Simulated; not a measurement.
# Ge2CaZn2In, PBEsol: a self-consistent calculation at fixed positions

Program: an electronic-structure code (development build), plane waves with its own PAW datasets. The cell is a crystal's, with a point defect. It was generated, and needn't be a real material.

## Input

Lengths are in Å, energies in eV and positions fractional. Keys for the starting density, mixing and convergence are left out.

```yaml
crystal:
  lattice:
    - [-0.0388, 4.615868, -0.048279]
    - [4.554688, -0.0388, -0.110609]
    - [2.400474, 2.350747, -5.955334]
  atoms:
    - { symbol: Ge, position: [0.386798, 0.382843, 0.22983] }
    - { symbol: Ge, position: [0.613484, 0.626175, 0.772217] }
    - { symbol: Ca, position: [0.994522, 0.993246, 0.996422] }
    - { symbol: Zn, position: [0.749025, 0.257377, 0.497642] }
    - { symbol: Zn, position: [0.24193, 0.74653, 0.508482] }
    - { symbol: In, position: [0.777093, 0.808714, 0.427644] }
kpoints:
  mp_grid: { grid: [4, 4, 3], shift: [0.0, 0.5, 0.0] }
magnetization:
  spin_polarized: false
scf:
  occupations: { method: fermi_dirac }
  lower_state_search: "off"
hamiltonian:
  pseudopotentials: { kind: paw }
  xc: pbesol
basis:
  ecutwfc: 420
```

## Result

- Free energy: -22381.9549 eV per cell, -3730.3258 eV per atom (its zero depends on the PAW datasets)
- Energy extrapolated to zero smearing: -22381.9077 eV per cell
- Valence electrons: 75
- k-points at the start of the run: 24
- Spin: not polarised

Electrons near each atom are the smooth valence density's integral over a sphere (radii in Å: Ge 1.40, Ca 1.40, Zn 1.40, In 1.40). The spheres may overlap, only waves up to 11 Å⁻¹ are summed, and the values aren't ionic charges.

| Atom | Electrons |
|---|---|
| Ge 1 | 12.76 |
| Ge 2 | 13.45 |
| Ca 3 | 8.48 |
| Zn 4 | 11.59 |
| Zn 5 | 11.53 |
| In 6 | 12.59 |

Long-wave Fourier components of the smooth valence density, as its integral over the cell times exp(-iG·r), in electrons:

| h k l | d, Å | Re | Im |
|---|---|---|---|
| 0 0 1 | 5.870 | -19.8 | -4.33 |
| 1 0 1 | 4.327 | -7.03 | -8.83 |
| 0 1 1 | 4.314 | -9.92 | -8.64 |
| 1 0 0 | 4.263 | -8.09 | 9.82 |
| 0 1 0 | 4.175 | -6.54 | 9.73 |
| 1 -1 0 | 3.269 | 16.5 | 1.40 |
| 1 1 1 | 3.212 | 16.4 | -0.74 |
| 0 1 2 | 3.041 | 12.3 | 6.53 |
| 1 0 2 | 3.017 | 10.5 | 5.84 |
| 1 0 -1 | 2.953 | 10.7 | -5.90 |
| 0 0 2 | 2.935 | 8.02 | 5.72 |
| 0 1 -1 | 2.898 | 12.3 | -5.04 |
| 1 -1 -1 | 2.880 | 18.2 | 2.75 |
| 1 1 2 | 2.878 | 18.2 | -2.48 |

This state isn't known to be the ground state.
